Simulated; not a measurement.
# Pr2Ba2Te8, PBE: a self-consistent calculation at fixed positions

Program: an electronic-structure code (development build), plane waves with its own PAW datasets. The cell is a known structure type with other elements put in, then strained and with its atoms displaced. It was generated, and needn't be a real material.

## Input

Lengths are in Å, energies in eV and positions fractional. Keys for the starting density, mixing and convergence are left out.

```yaml
crystal:
  lattice:
    - [-0.061759, 6.579333, 0.113535]
    - [5.105733, -3.226763, 5.99639]
    - [5.338609, 3.12551, -5.960673]
  atoms:
    - { symbol: Pr, position: [0.369283, 0.505191, 0.772954] }
    - { symbol: Pr, position: [0.646267, 0.519572, 0.213198] }
    - { symbol: Ba, position: [0.103998, 0.887195, 0.686252] }
    - { symbol: Ba, position: [0.90563, 0.096183, 0.30488] }
    - { symbol: Te, position: [0.392792, 0.253295, 0.953933] }
    - { symbol: Te, position: [0.105014, 0.77672, 0.059432] }
    - { symbol: Te, position: [0.643771, 0.75946, 0.041014] }
    - { symbol: Te, position: [0.898077, 0.266156, 0.969262] }
    - { symbol: Te, position: [0.904298, 0.451251, 0.656537] }
    - { symbol: Te, position: [0.087173, 0.574465, 0.380659] }
    - { symbol: Te, position: [0.364954, 0.239869, 0.446029] }
    - { symbol: Te, position: [0.614663, 0.790653, 0.571235] }
kpoints:
  mp_grid: { grid: [3, 3, 3], shift: [0.5, 0.5, 0.5] }
magnetization:
  spin_polarized: false
scf:
  occupations: { method: methfessel_paxton, width: 0.1141 }
  lower_state_search: "off"
hamiltonian:
  pseudopotentials: { kind: paw }
  xc: pbe
basis:
  ecutwfc: 420
```

## Result

- Free energy: -81619.9783 eV per cell, -6801.6649 eV per atom (its zero depends on the PAW datasets)
- Energy extrapolated to zero smearing: -81619.9702 eV per cell
- Valence electrons: 174
- k-points at the start of the run: 14
- Spin: not polarised

Electrons near each atom are the smooth valence density's integral over a sphere (radii in Å: Pr 1.40, Ba 1.40, Te 1.40). The spheres may overlap, only waves up to 11 Å⁻¹ are summed, and the values aren't ionic charges.

| Atom | Electrons |
|---|---|
| Pr 1 | 10.40 |
| Pr 2 | 10.44 |
| Ba 3 | 7.38 |
| Ba 4 | 7.36 |
| Te 5 | 14.11 |
| Te 6 | 14.12 |
| Te 7 | 14.18 |
| Te 8 | 14.10 |
| Te 9 | 14.20 |
| Te 10 | 14.21 |
| Te 11 | 14.19 |
| Te 12 | 14.21 |

Long-wave Fourier components of the smooth valence density, as its integral over the cell times exp(-iG·r), in electrons:

| h k l | d, Å | Re | Im |
|---|---|---|---|
| 0 0 1 | 7.976 | 8.46 | 1.60 |
| 0 1 0 | 7.816 | -30.0 | 4.00 |
| 0 1 -1 | 6.033 | 0.73 | 1.35 |
| 1 0 0 | 5.863 | 4.85 | 1.63 |
| 1 -1 1 | 5.688 | -0.52 | -6.21 |
| 1 -1 0 | 5.610 | 9.85 | -3.63 |
| 1 0 1 | 5.519 | 3.31 | 2.05 |
| 0 1 1 | 5.220 | 10.7 | -5.30 |
| 1 0 -1 | 4.196 | -2.59 | 8.53 |
| 1 1 0 | 4.112 | -14.6 | 0.89 |
| 1 -1 2 | 4.033 | 0.57 | 0.07 |
| 1 -2 1 | 4.026 | -10.1 | -6.51 |
| 0 0 2 | 3.988 | 29.7 | -5.52 |
| 1 -1 -1 | 3.951 | 12.3 | -0.26 |

This state isn't known to be the ground state.
